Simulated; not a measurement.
# Ni12C4, r2SCAN: a self-consistent calculation at fixed positions

Program: an electronic-structure code (development build), plane waves with its own PAW datasets. The cell is a known structure type with other elements put in, then strained and with its atoms displaced. It was generated, and needn't be a real material.

## Input

Lengths are in Å, energies in eV and positions fractional. Keys for the starting density, mixing and convergence are left out.

```yaml
crystal:
  lattice:
    - [5.122853, 0.013508, 0.010754]
    - [0.017985, 6.807188, -0.017598]
    - [0.009567, -0.011758, 4.577698]
  atoms:
    - { symbol: Ni, position: [0.211899, 0.074202, 0.361807] }
    - { symbol: Ni, position: [0.311793, 0.934177, 0.832727] }
    - { symbol: Ni, position: [0.706916, 0.426909, 0.162056] }
    - { symbol: Ni, position: [0.835724, 0.552319, 0.691868] }
    - { symbol: Ni, position: [0.788393, 0.955228, 0.673448] }
    - { symbol: Ni, position: [0.676332, 0.053167, 0.153037] }
    - { symbol: Ni, position: [0.30929, 0.561197, 0.821803] }
    - { symbol: Ni, position: [0.178118, 0.440428, 0.316951] }
    - { symbol: Ni, position: [0.032453, 0.207764, 0.88087] }
    - { symbol: Ni, position: [0.453889, 0.770476, 0.314412] }
    - { symbol: Ni, position: [0.542997, 0.22318, 0.684499] }
    - { symbol: Ni, position: [0.953803, 0.742262, 0.178764] }
    - { symbol: C, position: [0.920192, 0.236467, 0.488145] }
    - { symbol: C, position: [0.595745, 0.735961, 0.941824] }
    - { symbol: C, position: [0.399117, 0.23213, 0.067297] }
    - { symbol: C, position: [0.126709, 0.754894, 0.554074] }
kpoints:
  mp_grid: { grid: [4, 3, 4], shift: [0.5, 0.5, 0.0] }
magnetization:
  spin_polarized: false
scf:
  occupations: { method: fermi_dirac, width: 0.038 }
  lower_state_search: "off"
hamiltonian:
  pseudopotentials: { kind: paw }
  xc: r2scan
basis:
  ecutwfc: 500
```

## Result

- Free energy: -71145.0634 eV per cell, -4446.5665 eV per atom (its zero depends on the PAW datasets)
- Energy extrapolated to zero smearing: -71145.0415 eV per cell
- Valence electrons: 232
- k-points at the start of the run: 24
- Spin: not polarised

Electrons near each atom are the smooth valence density's integral over a sphere (radii in Å: Ni 1.38, C 1.06). The spheres may overlap, only waves up to 11 Å⁻¹ are summed, and the values aren't ionic charges.

| Atom | Electrons |
|---|---|
| Ni 1 | 18.23 |
| Ni 2 | 18.22 |
| Ni 3 | 17.78 |
| Ni 4 | 17.85 |
| Ni 5 | 18.04 |
| Ni 6 | 18.19 |
| Ni 7 | 17.96 |
| Ni 8 | 17.94 |
| Ni 9 | 18.18 |
| Ni 10 | 18.19 |
| Ni 11 | 18.14 |
| Ni 12 | 17.96 |
| C 13 | 3.76 |
| C 14 | 3.81 |
| C 15 | 3.87 |
| C 16 | 3.75 |

Long-wave Fourier components of the smooth valence density, as the integral over the cell of the density times exp(-iG·r), in electrons:

| h k l | d, Å | Re | Im |
|---|---|---|---|
| 0 1 0 | 6.807 | 9.35 | -2.84 |
| 1 0 0 | 5.123 | -0.43 | -0.43 |
| 0 0 1 | 4.578 | 8.06 | 0.93 |
| 1 1 0 | 4.104 | -7.68 | -1.13 |
| 1 -1 0 | 4.083 | -13.9 | 1.42 |
| 0 1 -1 | 3.808 | -11.2 | -6.75 |
| 0 1 1 | 3.789 | 6.77 | 3.18 |
| 1 0 1 | 3.421 | -2.71 | 4.22 |
| 1 0 -1 | 3.406 | 2.29 | 7.50 |
| 0 2 0 | 3.404 | 18.5 | -10.9 |
| 1 -1 1 | 3.057 | -3.50 | 2.38 |
| 1 1 1 | 3.056 | 6.70 | 5.61 |
| 1 1 -1 | 3.055 | 13.5 | -11.3 |
| 1 -1 -1 | 3.037 | -4.77 | 2.90 |

This state isn't known to be the ground state. Spin polarisation was switched off, and a magnetic state may lie much lower.
